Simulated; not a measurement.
# S8Ag7Cu8, a composed functional +U: a self-consistent calculation at fixed positions

Program: an electronic-structure code (development build), plane waves with its own PAW datasets. The cell is a crystal's, with a point defect. It was generated, and needn't be a real material.

## Input

Lengths are in Å, energies in eV and positions fractional. Keys for the starting density, mixing and convergence are left out.

```yaml
crystal:
  lattice:
    - [4.076327, 6.946004, 0.138886]
    - [4.192093, -7.016576, -0.096445]
    - [1.996402, 3.331839, -8.150008]
  atoms:
    - { symbol: S, position: [0.021316, 0.089607, 0.733397] }
    - { symbol: S, position: [0.01097, 0.593149, 0.745296] }
    - { symbol: S, position: [0.521368, 0.094836, 0.764573] }
    - { symbol: S, position: [0.548897, 0.614444, 0.761293] }
    - { symbol: S, position: [0.505487, 0.429275, 0.242248] }
    - { symbol: S, position: [0.463602, 0.913125, 0.261178] }
    - { symbol: S, position: [0.940738, 0.422686, 0.273542] }
    - { symbol: S, position: [0.992158, 0.93326, 0.264443] }
    - { symbol: Ag, position: [0.986974, 0.003686, 0.012739] }
    - { symbol: Ag, position: [0.007382, 0.544627, 0.011405] }
    - { symbol: Ag, position: [0.510648, 0.991018, 0.006134] }
    - { symbol: Ag, position: [0.501493, 0.514626, 0.053764] }
    - { symbol: Ag, position: [0.240425, 0.959143, 0.474605] }
    - { symbol: Ag, position: [0.741083, 0.011306, 0.465088] }
    - { symbol: Ag, position: [0.792085, 0.503578, 0.497441] }
    - { symbol: Cu, position: [0.364081, 0.294428, 0.741247] }
    - { symbol: Cu, position: [0.343083, 0.755493, 0.74613] }
    - { symbol: Cu, position: [0.860036, 0.293594, 0.770192] }
    - { symbol: Cu, position: [0.829535, 0.758592, 0.779397] }
    - { symbol: Cu, position: [0.153525, 0.219062, 0.228315] }
    - { symbol: Cu, position: [0.15221, 0.765736, 0.274297] }
    - { symbol: Cu, position: [0.686941, 0.2579, 0.280608] }
    - { symbol: Cu, position: [0.613856, 0.721175, 0.249266] }
kpoints:
  mp_grid: { grid: [3, 3, 3], shift: [0.0, 0.0, 0.5] }
magnetization:
  spin_polarized: false
scf:
  occupations: { method: fermi_dirac }
  lower_state_search: "off"
hamiltonian:
  pseudopotentials: { kind: paw }
  xc:
    exchange: { pbe: { weight: 1.0, kappa: 1.247, mu: 0.1308 } }
    correlation: lyp
  hubbard:
    projectors: all-electron-ortho-atomic
    sites: [{ species: Cu, l: d, u_eff: 6.55 }]
total_charge: -2
basis:
  ecutwfc: 420
```

## Result

- Free energy: -112397.8886 eV per cell, -4886.8647 eV per atom (its zero depends on the PAW datasets)
- Energy extrapolated to zero smearing: -112397.8237 eV per cell
- Valence electrons: 335
- k-points at the start of the run: 14
- Spin: not polarised

Electrons near each atom are the smooth valence density's integral over a sphere (radii in Å: S 1.32, Ag 1.40, Cu 1.40). The spheres may overlap, only waves up to 11 Å⁻¹ are summed, and the values aren't ionic charges.

| Atom | Electrons |
|---|---|
| S 1 | 5.31 |
| S 2 | 5.46 |
| S 3 | 5.34 |
| S 4 | 5.52 |
| S 5 | 5.95 |
| S 6 | 5.78 |
| S 7 | 6.38 |
| S 8 | 5.62 |
| Ag 9 | 18.03 |
| Ag 10 | 18.04 |
| Ag 11 | 18.12 |
| Ag 12 | 18.51 |
| Ag 13 | 18.34 |
| Ag 14 | 18.04 |
| Ag 15 | 18.35 |
| Cu 16 | 18.39 |
| Cu 17 | 18.46 |
| Cu 18 | 18.63 |
| Cu 19 | 18.92 |
| Cu 20 | 18.69 |
| Cu 21 | 18.99 |
| Cu 22 | 19.19 |
| Cu 23 | 18.87 |

Eigenvalues of the Hubbard occupation matrices (for one spin):

- Cu 16 3d: 0.98 0.99 0.99 0.99 1.00
- Cu 17 3d: 0.98 0.99 0.99 0.99 1.00
- Cu 18 3d: 0.98 0.99 0.99 0.99 1.00
- Cu 19 3d: 0.97 0.99 0.99 0.99 0.99
- Cu 20 3d: 0.97 0.99 0.99 1.00 1.00
- Cu 21 3d: 0.98 0.99 0.99 0.99 0.99
- Cu 22 3d: 0.96 0.98 0.99 0.99 1.00
- Cu 23 3d: 0.97 0.99 0.99 0.99 1.00

Long-wave Fourier components of the smooth valence density, as its integral over the cell times exp(-iG·r), in electrons:

| h k l | d, Å | Re | Im |
|---|---|---|---|
| 0 0 1 | 8.216 | 16.7 | -16.0 |
| 0 1 0 | 7.167 | 10.8 | 12.7 |
| 1 0 0 | 6.550 | 3.02 | 20.8 |
| 1 -1 0 | 6.503 | -8.06 | -17.6 |
| 1 0 1 | 6.425 | -1.72 | -9.18 |
| 1 -1 1 | 6.345 | 14.7 | 17.7 |
| 0 1 1 | 5.423 | -14.1 | -6.44 |
| 0 1 -1 | 5.378 | -13.9 | 12.9 |
| 1 0 -1 | 4.384 | -0.31 | -12.3 |
| 1 -1 -1 | 4.382 | 17.9 | 22.9 |
| 1 0 2 | 4.273 | -8.39 | 26.0 |
| 1 -1 2 | 4.239 | -5.03 | -38.9 |
| 0 0 2 | 4.108 | -57.6 | 12.7 |
| 2 -1 1 | 4.025 | 0.28 | 19.6 |

This state isn't known to be the ground state.
